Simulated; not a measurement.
# Mg3Ga3Ce3, PBE: a self-consistent calculation at fixed positions

Program: an electronic-structure code (development build), plane waves with its own PAW datasets. The cell is a known structure type with other elements put in, then strained and with its atoms displaced. It was generated, and needn't be a real material.

## Input

Lengths are in Å, energies in eV and positions fractional. Keys for the starting density, mixing and convergence are left out.

```yaml
crystal:
  lattice:
    - [3.787639, 5.973003, -0.207721]
    - [-3.386789, 5.741571, -0.298555]
    - [0.05559, -0.178887, 4.51579]
  atoms:
    - { symbol: Mg, position: [0.785333, 0.202886, 0.481816] }
    - { symbol: Mg, position: [0.249699, 0.982228, 0.533582] }
    - { symbol: Mg, position: [0.981621, 0.795224, 0.527343] }
    - { symbol: Ga, position: [0.988327, 0.021026, 0.984078] }
    - { symbol: Ga, position: [0.650391, 0.651222, 0.456974] }
    - { symbol: Ga, position: [0.353308, 0.328163, 0.504301] }
    - { symbol: Ce, position: [0.430048, 0.60059, 0.016406] }
    - { symbol: Ce, position: [0.552698, 0.002684, 0.964002] }
    - { symbol: Ce, position: [0.998867, 0.420873, 0.011507] }
kpoints:
  mp_grid: { grid: [3, 3, 4], shift: [0.5, 0.0, 0.5] }
magnetization:
  spin_polarized: false
scf:
  occupations: { method: fermi_dirac }
  lower_state_search: "off"
hamiltonian:
  pseudopotentials: { kind: paw }
  xc: pbe
basis:
  ecutwfc: 420
```

## Result

- Free energy: -36848.0449 eV per cell, -4094.2272 eV per atom (its zero depends on the PAW datasets)
- Energy extrapolated to zero smearing: -36847.7399 eV per cell
- Valence electrons: 105
- k-points at the start of the run: 18
- Spin: not polarised

Electrons near each atom are the smooth valence density's integral over a sphere (radii in Å: Mg 1.40, Ga 1.40, Ce 1.40). The spheres may overlap, only waves up to 11 Å⁻¹ are summed, and the values aren't ionic charges.

| Atom | Electrons |
|---|---|
| Mg 1 | 9.25 |
| Mg 2 | 9.24 |
| Mg 3 | 9.21 |
| Ga 4 | 12.34 |
| Ga 5 | 12.36 |
| Ga 6 | 12.17 |
| Ce 7 | 9.54 |
| Ce 8 | 9.48 |
| Ce 9 | 9.41 |

Long-wave Fourier components of the smooth valence density, as its integral over the cell times exp(-iG·r), in electrons:

| h k l | d, Å | Re | Im |
|---|---|---|---|
| 1 0 0 | 6.296 | 0.59 | 0.97 |
| 0 1 0 | 5.925 | 6.94 | -0.43 |
| 1 1 0 | 5.833 | 6.82 | -3.62 |
| 0 0 1 | 4.502 | -12.6 | 1.06 |
| 1 1 -1 | 3.718 | 5.78 | -2.99 |
| 0 1 -1 | 3.706 | 3.69 | -7.09 |
| 1 0 -1 | 3.697 | 3.48 | -2.93 |
| 1 0 1 | 3.629 | 11.5 | 1.87 |
| 1 -1 0 | 3.580 | 17.2 | -0.46 |
| 2 1 0 | 3.519 | 16.9 | 7.29 |
| 0 1 1 | 3.475 | 4.63 | 5.67 |
| 1 1 1 | 3.428 | -0.38 | -3.21 |
| 1 2 0 | 3.324 | 20.3 | -0.10 |
| 2 0 0 | 3.148 | 8.99 | 7.14 |

This state isn't known to be the ground state.
